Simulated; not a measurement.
# Nd2O2Cl2, revPBE: a self-consistent calculation at fixed positions

Program: an electronic-structure code (development build), plane waves with its own PAW datasets. The cell is a known structure type with other elements put in, then strained and with its atoms displaced. It was generated, and needn't be a real material.

## Input

Lengths are in Å, energies in eV and positions fractional. Keys for the starting density, mixing and convergence are left out.

```yaml
crystal:
  lattice:
    - [3.900009, -0.021953, 0.067863]
    - [-0.021953, 4.00371, 0.006353]
    - [0.113402, 0.010616, 6.652812]
  atoms:
    - { symbol: Nd, position: [0.01343, 0.422475, 0.201644] }
    - { symbol: Nd, position: [0.504602, 0.929386, 0.829638] }
    - { symbol: O, position: [0.02684, 0.033873, 0.996687] }
    - { symbol: O, position: [0.513765, 0.509658, 0.000811] }
    - { symbol: Cl, position: [0.937571, 0.579826, 0.59425] }
    - { symbol: Cl, position: [0.520159, 0.025672, 0.350075] }
kpoints:
  mp_grid: { grid: [5, 5, 3], shift: [0.5, 0.5, 0.5] }
magnetization:
  spin_polarized: false
scf:
  occupations: { method: fermi_dirac, width: 0.0625 }
  lower_state_search: "off"
hamiltonian:
  pseudopotentials: { kind: paw }
  xc: revpbe
basis:
  ecutwfc: 420
```

## Result

- Free energy: -17985.6219 eV per cell, -2997.6036 eV per atom (its zero depends on the PAW datasets)
- Energy extrapolated to zero smearing: -17985.3514 eV per cell
- Valence electrons: 54
- k-points at the start of the run: 38
- Spin: not polarised

Electrons near each atom are the smooth valence density's integral over a sphere (radii in Å: Nd 1.40, O 0.95, Cl 1.28). The spheres may overlap, only waves up to 11 Å⁻¹ are summed, and the values aren't ionic charges.

| Atom | Electrons |
|---|---|
| Nd 1 | 11.76 |
| Nd 2 | 11.82 |
| O 3 | 5.76 |
| O 4 | 5.75 |
| Cl 5 | 6.35 |
| Cl 6 | 6.35 |

Long-wave Fourier components of the smooth valence density, as its integral over the cell times exp(-iG·r), in electrons:

| h k l | d, Å | Re | Im |
|---|---|---|---|
| 0 0 1 | 6.650 | 11.9 | -2.34 |
| 0 1 0 | 4.003 | 0.56 | 0.41 |
| 1 0 0 | 3.898 | -0.39 | 1.52 |
| 0 1 1 | 3.435 | -6.18 | 5.76 |
| 0 1 -1 | 3.425 | 9.79 | -8.75 |
| 1 0 1 | 3.415 | -3.49 | -10.4 |
| 0 0 2 | 3.325 | -0.14 | 2.28 |
| 1 0 -1 | 3.313 | -0.92 | 6.00 |
| 1 -1 0 | 2.809 | -7.02 | 3.46 |
| 1 1 0 | 2.777 | -8.85 | -5.72 |
| 1 -1 1 | 2.608 | 9.44 | 5.56 |
| 1 1 1 | 2.588 | 8.29 | -3.46 |
| 1 0 2 | 2.574 | 0.59 | -12.0 |
| 1 -1 -1 | 2.567 | 5.85 | 2.47 |

This state isn't known to be the ground state.
